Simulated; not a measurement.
# F8Sc2Li2, PBE: a self-consistent calculation at fixed positions

Program: an electronic-structure code (development build), plane waves with its own PAW datasets. The cell is strained, with displaced atoms. It was generated, and needn't be a real material.

## Input

Lengths are in Å, energies in eV and positions fractional. Keys for the starting density, mixing and convergence are left out.

```yaml
crystal:
  lattice:
    - [-0.001058, 4.87172, 0.002714]
    - [4.864814, -0.001058, 0.00473]
    - [2.427094, 2.432586, -4.93408]
  atoms:
    - { symbol: F, position: [0.108232, 0.332944, 0.94278] }
    - { symbol: F, position: [0.824651, 0.98498, 0.400077] }
    - { symbol: F, position: [0.489794, 0.778319, 0.875773] }
    - { symbol: F, position: [0.238158, 0.630311, 0.438067] }
    - { symbol: F, position: [0.871387, 0.683216, 0.080228] }
    - { symbol: F, position: [0.186332, 0.052381, 0.587409] }
    - { symbol: F, position: [0.535591, 0.210179, 0.098981] }
    - { symbol: F, position: [0.774514, 0.396681, 0.571344] }
    - { symbol: Sc, position: [0.89499, 0.60806, 0.737041] }
    - { symbol: Sc, position: [0.124227, 0.392617, 0.249114] }
    - { symbol: Li, position: [0.384016, 0.117349, 0.776318] }
    - { symbol: Li, position: [0.592046, 0.846494, 0.255362] }
kpoints:
  mp_grid: { grid: [4, 4, 4], shift: [0.5, 0.5, 0.0] }
magnetization:
  spin_polarized: false
scf:
  occupations: { method: fermi_dirac }
  lower_state_search: "off"
hamiltonian:
  pseudopotentials: { kind: paw }
  xc: pbe
basis:
  ecutwfc: 420
```

## Result

- Free energy: -11167.1285 eV per cell, -930.5940 eV per atom (its zero depends on the PAW datasets)
- Energy extrapolated to zero smearing: -11167.1285 eV per cell
- Valence electrons: 84
- k-points at the start of the run: 32
- Spin: not polarised

Electrons near each atom are the smooth valence density's integral over a sphere (radii in Å: F 0.96, Sc 1.40, Li 1.40). The spheres may overlap, only waves up to 11 Å⁻¹ are summed, and the values aren't ionic charges.

| Atom | Electrons |
|---|---|
| F 1 | 6.80 |
| F 2 | 6.75 |
| F 3 | 6.77 |
| F 4 | 6.85 |
| F 5 | 6.77 |
| F 6 | 6.75 |
| F 7 | 6.76 |
| F 8 | 6.82 |
| Sc 9 | 10.31 |
| Sc 10 | 10.00 |
| Li 11 | 4.46 |
| Li 12 | 5.25 |

Long-wave Fourier components of the smooth valence density, as its integral over the cell times exp(-iG·r), in electrons:

| h k l | d, Å | Re | Im |
|---|---|---|---|
| 0 0 1 | 4.938 | -1.30 | -0.20 |
| 1 0 0 | 4.371 | 12.0 | 0.42 |
| 0 1 0 | 4.367 | -9.44 | 0.10 |
| 1 0 1 | 4.367 | -9.23 | 0.52 |
| 0 1 1 | 4.361 | -9.23 | -1.65 |
| 1 -1 0 | 3.443 | -5.32 | 1.16 |
| 1 1 1 | 3.442 | 0.63 | 0.54 |
| 1 1 0 | 2.826 | -17.7 | -1.15 |
| 1 -1 1 | 2.825 | 13.9 | -0.32 |
| 1 -1 -1 | 2.824 | -10.5 | 1.45 |
| 1 1 2 | 2.821 | 10.9 | 3.03 |
| 1 0 -1 | 2.729 | -5.74 | 1.44 |
| 0 1 -1 | 2.729 | -0.23 | -0.10 |
| 1 0 2 | 2.726 | 6.55 | -2.65 |

This state isn't known to be the ground state.
